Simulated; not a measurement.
# Cr2Al2Sr3, a composed functional: a self-consistent calculation at fixed positions

Program: an electronic-structure code (development build), plane waves with its own PAW datasets. The cell is a known structure type with other elements put in, at an estimated volume. It was generated, and needn't be a real material.

## Input

Lengths are in Å, energies in eV and positions fractional. Keys for the starting density, mixing and convergence are left out.

```yaml
crystal:
  lattice:
    - [0.0, 0.0, 4.616173]
    - [4.168934, 0.0, 0.0]
    - [2.084467, 9.241215, -2.308086]
  atoms:
    - { symbol: Cr, position: [0.3584, 0.6416, 0.7168] }
    - { symbol: Cr, position: [0.6416, 0.3584, 0.2832] }
    - { symbol: Al, position: [0.4351, 0.0649, 0.8702] }
    - { symbol: Al, position: [0.5649, 0.9351, 0.1298] }
    - { symbol: Sr, position: [0.0, 0.5, 0.0] }
    - { symbol: Sr, position: [0.1832, 0.8168, 0.3664] }
    - { symbol: Sr, position: [0.8168, 0.1832, 0.6336] }
kpoints:
  mp_grid: { grid: [4, 5, 2], shift: [0.0, 0.0, 0.5] }
magnetization:
  spin_polarized: false
scf:
  occupations: { method: fermi_dirac, width: 0.0683 }
  lower_state_search: "off"
hamiltonian:
  pseudopotentials: { kind: paw }
  xc: { exchange: { rpbe: 0.19, slater: 0.81 }, correlation: lda }
basis:
  ecutwfc: 420
```

## Result

- Free energy: -18131.7882 eV per cell, -2590.2555 eV per atom (its zero depends on the PAW datasets)
- Energy extrapolated to zero smearing: -18131.6483 eV per cell
- Valence electrons: 64
- k-points at the start of the run: 20
- Spin: not polarised

Electrons near each atom are the smooth valence density's integral over a sphere (radii in Å: Cr 1.40, Al 1.40, Sr 1.40). The spheres may overlap, only waves up to 11 Å⁻¹ are summed, and the values aren't ionic charges.

| Atom | Electrons |
|---|---|
| Cr 1 | 13.17 |
| Cr 2 | 13.17 |
| Al 3 | 2.31 |
| Al 4 | 2.31 |
| Sr 5 | 8.10 |
| Sr 6 | 8.14 |
| Sr 7 | 8.14 |

Long-wave Fourier components of the smooth valence density, as its integral over the cell times exp(-iG·r), in electrons:

| h k l | d, Å | Re | Im |
|---|---|---|---|
| 0 0 1 | 9.241 | -5.01 | 0.00 |
| 0 0 2 | 4.621 | -16.3 | 0.00 |
| 1 0 0 | 4.479 | -5.20 | 0.00 |
| 1 0 -1 | 4.479 | -5.20 | 0.00 |
| 0 1 0 | 4.067 | -12.8 | 0.00 |
| 0 1 1 | 4.067 | -12.8 | 0.00 |
| 1 0 1 | 3.694 | 12.9 | 0.00 |
| 1 0 -2 | 3.694 | 12.9 | 0.00 |
| 0 1 2 | 3.453 | 2.98 | 0.00 |
| 0 1 -1 | 3.453 | 2.99 | 0.00 |
| 1 1 0 | 3.094 | 22.6 | 0.00 |
| 1 -1 -1 | 3.094 | 22.6 | 0.00 |
| 0 0 3 | 3.080 | 22.6 | 0.00 |
| 1 1 -1 | 2.934 | -14.9 | 0.00 |

This state isn't known to be the ground state.
